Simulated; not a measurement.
# K4S15Ce4Si4, a composed functional: a self-consistent calculation at fixed positions

Program: an electronic-structure code (development build), plane waves with its own PAW datasets. The cell is a crystal's, with a point defect. It was generated, and needn't be a real material.

## Input

Lengths are in Å, energies in eV and positions fractional. Keys for the starting density, mixing and convergence are left out.

```yaml
crystal:
  lattice:
    - [13.037941, 0.104211, 0.067006]
    - [0.05267, 6.622839, -0.023462]
    - [-2.570934, -0.050345, 8.257919]
  atoms:
    - { symbol: K, position: [0.35121, 0.206088, 0.947064] }
    - { symbol: K, position: [0.877083, 0.259643, 0.954001] }
    - { symbol: K, position: [0.153714, 0.762681, 0.06762] }
    - { symbol: K, position: [0.640384, 0.768474, 0.057267] }
    - { symbol: S, position: [0.991728, 0.0798, 0.304251] }
    - { symbol: S, position: [0.522715, 0.990121, 0.279535] }
    - { symbol: S, position: [0.496231, 0.496548, 0.730507] }
    - { symbol: S, position: [0.000455, 0.502904, 0.774717] }
    - { symbol: S, position: [0.52397, 0.015176, 0.713609] }
    - { symbol: S, position: [0.019695, 0.996259, 0.730717] }
    - { symbol: S, position: [0.009574, 0.5563, 0.263755] }
    - { symbol: S, position: [0.497005, 0.518906, 0.298745] }
    - { symbol: Ce, position: [0.398405, 0.23512, 0.421395] }
    - { symbol: Ce, position: [0.881339, 0.258705, 0.44493] }
    - { symbol: Ce, position: [0.103702, 0.771124, 0.564786] }
    - { symbol: Ce, position: [0.57828, 0.797243, 0.512533] }
    - { symbol: Si, position: [0.111204, 0.234227, 0.318022] }
    - { symbol: Si, position: [0.587425, 0.222097, 0.331461] }
    - { symbol: Si, position: [0.388713, 0.73782, 0.689358] }
    - { symbol: Si, position: [0.889877, 0.771887, 0.670927] }
    - { symbol: S, position: [0.215158, 0.24217, 0.157303] }
    - { symbol: S, position: [0.277085, 0.722441, 0.840572] }
    - { symbol: S, position: [0.811227, 0.725848, 0.803055] }
    - { symbol: S, position: [0.186047, 0.248209, 0.562556] }
    - { symbol: S, position: [0.690356, 0.268322, 0.539459] }
    - { symbol: S, position: [0.324991, 0.784297, 0.478703] }
    - { symbol: S, position: [0.810765, 0.77318, 0.446648] }
kpoints:
  mp_grid: { grid: [2, 3, 2], shift: [0.0, 0.5, 0.0] }
magnetization:
  spin_polarized: false
scf:
  occupations: { method: fermi_dirac, width: 0.0716 }
  lower_state_search: "off"
hamiltonian:
  pseudopotentials: { kind: paw }
  xc: { exchange: rpw86, correlation: lda }
basis:
  ecutwfc: 420
```

## Result

- Free energy: -49770.7985 eV per cell, -1843.3629 eV per atom (its zero depends on the PAW datasets)
- Energy extrapolated to zero smearing: -49770.4480 eV per cell
- Valence electrons: 190
- k-points at the start of the run: 8
- Spin: not polarised

Electrons near each atom are the smooth valence density's integral over a sphere (radii in Å: K 1.40, S 1.32, Ce 1.40, Si 1.40). The spheres may overlap, only waves up to 11 Å⁻¹ are summed, and the values aren't ionic charges.

| Atom | Electrons |
|---|---|
| K 1 | 7.83 |
| K 2 | 7.82 |
| K 3 | 7.85 |
| K 4 | 7.80 |
| S 5 | 5.93 |
| S 6 | 6.14 |
| S 7 | 5.50 |
| S 8 | 5.40 |
| S 9 | 5.47 |
| S 10 | 5.57 |
| S 11 | 5.34 |
| S 12 | 5.56 |
| Ce 13 | 9.40 |
| Ce 14 | 9.36 |
| Ce 15 | 9.35 |
| Ce 16 | 9.62 |
| Si 17 | 4.37 |
| Si 18 | 4.93 |
| Si 19 | 4.45 |
| Si 20 | 4.97 |
| S 21 | 5.46 |
| S 22 | 5.44 |
| S 23 | 5.78 |
| S 24 | 5.50 |
| S 25 | 5.66 |
| S 26 | 5.80 |
| S 27 | 5.65 |

Long-wave Fourier components of the smooth valence density, as its integral over the cell times exp(-iG·r), in electrons:

| h k l | d, Å | Re | Im |
|---|---|---|---|
| 1 0 0 | 12.468 | 0.63 | -7.42 |
| 0 0 1 | 8.271 | -33.7 | 2.10 |
| 1 0 -1 | 8.063 | 7.20 | -10.3 |
| 0 1 0 | 6.622 | 7.83 | 4.60 |
| 2 0 0 | 6.234 | 20.9 | 1.56 |
| 1 0 1 | 6.118 | 4.40 | -1.98 |
| 1 1 0 | 5.880 | -7.25 | -3.26 |
| 2 0 -1 | 5.871 | -6.24 | 4.85 |
| 1 -1 0 | 5.817 | -1.40 | 1.42 |
| 0 1 -1 | 5.188 | 11.1 | 3.25 |
| 1 1 -1 | 5.157 | -2.75 | -7.91 |
| 0 1 1 | 5.151 | -21.9 | -0.23 |
| 1 -1 -1 | 5.079 | -3.07 | 3.23 |
| 2 1 0 | 4.569 | 26.8 | -7.32 |

This state isn't known to be the ground state.
